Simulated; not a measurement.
# SeC, PBE: a self-consistent calculation at fixed positions

Program: an electronic-structure code (development build), plane waves with its own PAW datasets. The cell is a crystal's, with a point defect. It was generated, and needn't be a real material.

## Input

Lengths are in Å, energies in eV and positions fractional. Keys for the starting density, mixing and convergence are left out.

```yaml
crystal:
  lattice:
    - [-0.064654, 2.615461, 2.771871]
    - [2.59224, 0.058504, 2.648713]
    - [2.547382, 2.447445, 0.103362]
  atoms:
    - { symbol: Se, position: [0.972377, 0.993165, 0.011647] }
    - { symbol: C, position: [0.4888, 0.511754, 0.5265] }
kpoints:
  mp_grid: { grid: [6, 6, 6], shift: [0.0, 0.5, 0.0] }
magnetization:
  spin_polarized: false
scf:
  occupations: { method: fermi_dirac, width: 0.0438 }
  lower_state_search: "off"
hamiltonian:
  pseudopotentials: { kind: paw }
  xc: pbe
basis:
  ecutwfc: 420
```

## Result

- Free energy: -5715.4549 eV per cell, -2857.7275 eV per atom (its zero depends on the PAW datasets)
- Energy extrapolated to zero smearing: -5715.4531 eV per cell
- Valence electrons: 20
- k-points at the start of the run: 108
- Spin: not polarised

Electrons near each atom are the smooth valence density's integral over a sphere (radii in Å: Se 1.40, C 1.06). The spheres may overlap, only waves up to 11 Å⁻¹ are summed, and the values aren't ionic charges.

| Atom | Electrons |
|---|---|
| Se 1 | 14.64 |
| C 2 | 3.09 |

Long-wave Fourier components of the smooth valence density, as its integral over the cell times exp(-iG·r), in electrons:

| h k l | d, Å | Re | Im |
|---|---|---|---|
| 1 0 0 | 3.123 | 8.59 | 1.75 |
| 1 1 1 | 3.018 | 8.53 | 1.90 |
| 0 1 0 | 2.930 | 8.48 | 0.62 |
| 0 0 1 | 2.859 | 8.38 | -0.44 |
| 1 1 0 | 2.651 | 11.5 | 2.12 |
| 0 1 1 | 2.600 | 11.5 | -0.71 |
| 1 0 1 | 2.493 | 11.1 | 0.80 |
| 2 1 1 | 1.901 | 7.92 | 2.23 |
| 1 0 -1 | 1.861 | 7.84 | 1.97 |
| 1 2 1 | 1.852 | 7.88 | 1.14 |
| 1 -1 0 | 1.839 | 7.88 | 1.05 |
| 1 1 2 | 1.763 | 7.47 | 0.27 |
| 0 1 -1 | 1.742 | 7.36 | 0.84 |
| 2 1 0 | 1.637 | 5.26 | 2.30 |

This state isn't known to be the ground state.
